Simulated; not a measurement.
# PbLi2Ga, PBE: a self-consistent calculation at fixed positions

Program: an electronic-structure code (development build), plane waves with its own PAW datasets. The cell is a known structure type with other elements put in, then strained and with its atoms displaced. It was generated, and needn't be a real material.

## Input

Lengths are in Å, energies in eV and positions fractional. Keys for the starting density, mixing and convergence are left out.

```yaml
crystal:
  lattice:
    - [0.033612, 3.296874, 3.371533]
    - [3.313865, 0.011796, 3.393349]
    - [3.355785, 3.360611, -0.030125]
  atoms:
    - { symbol: Pb, position: [0.929327, 0.046516, 0.040106] }
    - { symbol: Li, position: [0.204045, 0.251932, 0.250297] }
    - { symbol: Li, position: [0.526188, 0.438303, 0.521927] }
    - { symbol: Ga, position: [0.884135, 0.719431, 0.653093] }
kpoints:
  mp_grid: { grid: [5, 5, 5], shift: [0.5, 0.5, 0.0] }
magnetization:
  spin_polarized: false
scf:
  occupations: { method: fermi_dirac }
  lower_state_search: "off"
hamiltonian:
  pseudopotentials: { kind: paw }
  xc: pbe
basis:
  ecutwfc: 420
```

## Result

- Free energy: -16098.5567 eV per cell, -4024.6392 eV per atom (its zero depends on the PAW datasets)
- Energy extrapolated to zero smearing: -16098.5279 eV per cell
- Valence electrons: 33
- k-points at the start of the run: 63
- Spin: not polarised

Electrons near each atom are the smooth valence density's integral over a sphere (radii in Å: Pb 1.40, Li 1.40, Ga 1.40). The spheres may overlap, only waves up to 11 Å⁻¹ are summed, and the values aren't ionic charges.

| Atom | Electrons |
|---|---|
| Pb 1 | 12.24 |
| Li 2 | 2.74 |
| Li 3 | 2.71 |
| Ga 4 | 12.08 |

Long-wave Fourier components of the smooth valence density, as its integral over the cell times exp(-iG·r), in electrons:

| h k l | d, Å | Re | Im |
|---|---|---|---|
| 0 0 1 | 3.916 | 1.15 | 4.26 |
| 1 1 1 | 3.870 | 6.23 | -9.36 |
| 0 1 0 | 3.850 | 5.05 | 4.46 |
| 1 0 0 | 3.817 | 14.5 | 9.09 |
| 1 1 0 | 3.397 | 0.70 | 7.05 |
| 1 0 1 | 3.322 | -1.19 | 2.65 |
| 0 1 1 | 3.317 | 0.36 | -10.6 |
| 0 1 -1 | 2.394 | 15.8 | -2.60 |
| 1 0 -1 | 2.376 | 8.33 | -3.80 |
| 1 1 2 | 2.374 | 15.0 | 2.65 |
| 1 2 1 | 2.371 | 15.8 | 0.22 |
| 2 1 1 | 2.357 | 13.0 | -3.45 |
| 1 -1 0 | 2.321 | 10.7 | -3.36 |
| 1 1 -1 | 2.054 | 9.78 | 1.88 |

This state isn't known to be the ground state.
